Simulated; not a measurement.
# CdHgO2, PBE: a self-consistent calculation at fixed positions

Program: an electronic-structure code (development build), plane waves with its own PAW datasets. The cell is strained, with displaced atoms. It was generated, and needn't be a real material.

## Input

Lengths are in Å, energies in eV and positions fractional. Keys for the starting density, mixing and convergence are left out.

```yaml
crystal:
  lattice:
    - [3.012501, 1.794137, 0.04823]
    - [3.003254, -1.778245, -0.005323]
    - [0.088527, -0.090791, -5.982681]
  atoms:
    - { symbol: Cd, position: [0.988811, 0.037219, 0.997332] }
    - { symbol: Hg, position: [0.515344, 0.52916, 0.488488] }
    - { symbol: O, position: [0.349665, 0.311848, 0.205008] }
    - { symbol: O, position: [0.677475, 0.665409, 0.774652] }
kpoints:
  mp_grid: { grid: [6, 6, 3], shift: [0.5, 0.5, 0.0] }
magnetization:
  spin_polarized: false
scf:
  occupations: { method: cold, width: 0.1731 }
  lower_state_search: "off"
hamiltonian:
  pseudopotentials: { kind: paw }
  xc: pbe
basis:
  ecutwfc: 420
```

## Result

- Free energy: -23200.3567 eV per cell, -5800.0892 eV per atom (its zero depends on the PAW datasets)
- Energy extrapolated to zero smearing: -23200.3567 eV per cell
- Valence electrons: 52
- k-points at the start of the run: 54
- Spin: not polarised

Electrons near each atom are the smooth valence density's integral over a sphere (radii in Å: Cd 1.40, Hg 1.40, O 0.95). The spheres may overlap, only waves up to 11 Å⁻¹ are summed, and the values aren't ionic charges.

| Atom | Electrons |
|---|---|
| Cd 1 | 18.57 |
| Hg 2 | 18.77 |
| O 3 | 5.56 |
| O 4 | 5.61 |

Long-wave Fourier components of the smooth valence density, as its integral over the cell times exp(-iG·r), in electrons:

| h k l | d, Å | Re | Im |
|---|---|---|---|
| 0 0 1 | 5.981 | 2.81 | -0.80 |
| 1 0 0 | 3.078 | -3.66 | 2.57 |
| 0 1 0 | 3.063 | -3.18 | -1.14 |
| 1 1 0 | 3.008 | 20.4 | -5.55 |
| 0 0 2 | 2.991 | 17.6 | 1.23 |
| 1 0 -1 | 2.762 | 30.1 | -2.17 |
| 0 1 1 | 2.760 | 15.8 | -5.12 |
| 1 0 1 | 2.713 | 16.0 | 0.98 |
| 1 1 1 | 2.696 | 7.07 | 0.81 |
| 0 1 -1 | 2.694 | 29.4 | -5.89 |
| 1 1 -1 | 2.679 | -5.94 | 2.24 |
| 0 1 2 | 2.173 | 1.28 | -1.68 |
| 1 0 -2 | 2.169 | 7.05 | 1.32 |
| 1 1 2 | 2.129 | 24.2 | -1.84 |

This state isn't known to be the ground state.
